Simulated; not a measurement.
# Yb3Cd4Au4, PBE: a self-consistent calculation at fixed positions

Program: an electronic-structure code (development build), plane waves with its own PAW datasets. The cell is a crystal's, with a point defect. It was generated, and needn't be a real material.

## Input

Lengths are in Å, energies in eV and positions fractional. Keys for the starting density, mixing and convergence are left out.

```yaml
crystal:
  lattice:
    - [7.267416, -0.166245, -0.013762]
    - [-0.098374, 4.330417, -0.052291]
    - [-0.016474, -0.105781, 8.551407]
  atoms:
    - { symbol: Yb, position: [0.071559, 0.266137, 0.694085] }
    - { symbol: Yb, position: [0.446281, 0.773252, 0.186214] }
    - { symbol: Yb, position: [0.93033, 0.758058, 0.282521] }
    - { symbol: Cd, position: [0.112419, 0.276554, 0.039304] }
    - { symbol: Cd, position: [0.357417, 0.71326, 0.535867] }
    - { symbol: Cd, position: [0.615886, 0.27582, 0.425694] }
    - { symbol: Cd, position: [0.83238, 0.743655, 0.931795] }
    - { symbol: Au, position: [0.25384, 0.251767, 0.37002] }
    - { symbol: Au, position: [0.24456, 0.723246, 0.881624] }
    - { symbol: Au, position: [0.754872, 0.266131, 0.141794] }
    - { symbol: Au, position: [0.774254, 0.781025, 0.620017] }
kpoints:
  mp_grid: { grid: [3, 4, 2], shift: [0.0, 0.0, 0.5] }
magnetization:
  spin_polarized: false
scf:
  occupations: { method: fermi_dirac }
  lower_state_search: "off"
hamiltonian:
  pseudopotentials: { kind: paw }
  xc: pbe
basis:
  ecutwfc: 420
```

## Result

- Free energy: -127003.9305 eV per cell, -11545.8119 eV per atom (its zero depends on the PAW datasets)
- Energy extrapolated to zero smearing: -127003.7422 eV per cell
- Valence electrons: 228
- k-points at the start of the run: 12
- Spin: not polarised

Electrons near each atom are the smooth valence density's integral over a sphere (radii in Å: Yb 1.40, Cd 1.40, Au 1.40). The spheres may overlap, only waves up to 11 Å⁻¹ are summed, and the values aren't ionic charges.

| Atom | Electrons |
|---|---|
| Yb 1 | 22.05 |
| Yb 2 | 22.05 |
| Yb 3 | 22.09 |
| Cd 4 | 18.94 |
| Cd 5 | 18.89 |
| Cd 6 | 18.89 |
| Cd 7 | 18.80 |
| Au 8 | 18.00 |
| Au 9 | 17.91 |
| Au 10 | 18.02 |
| Au 11 | 17.82 |

Long-wave Fourier components of the smooth valence density, as its integral over the cell times exp(-iG·r), in electrons:

| h k l | d, Å | Re | Im |
|---|---|---|---|
| 0 0 1 | 8.549 | -4.20 | -25.3 |
| 1 0 0 | 7.262 | 20.2 | -5.80 |
| 1 0 -1 | 5.547 | 13.5 | -21.0 |
| 1 0 1 | 5.522 | 35.2 | 25.0 |
| 0 1 0 | 4.326 | -9.14 | 18.9 |
| 0 0 2 | 4.275 | 0.92 | -7.87 |
| 0 1 -1 | 3.899 | 7.47 | 12.0 |
| 0 1 1 | 3.822 | -8.04 | 5.90 |
| 1 -1 0 | 3.793 | 9.76 | 22.8 |
| 1 0 -2 | 3.691 | -29.5 | -4.98 |
| 1 0 2 | 3.676 | -2.06 | -2.79 |
| 1 1 0 | 3.644 | -12.1 | -10.0 |
| 2 0 0 | 3.631 | -23.3 | 13.5 |
| 1 -1 1 | 3.492 | -29.7 | 19.8 |

This state isn't known to be the ground state.
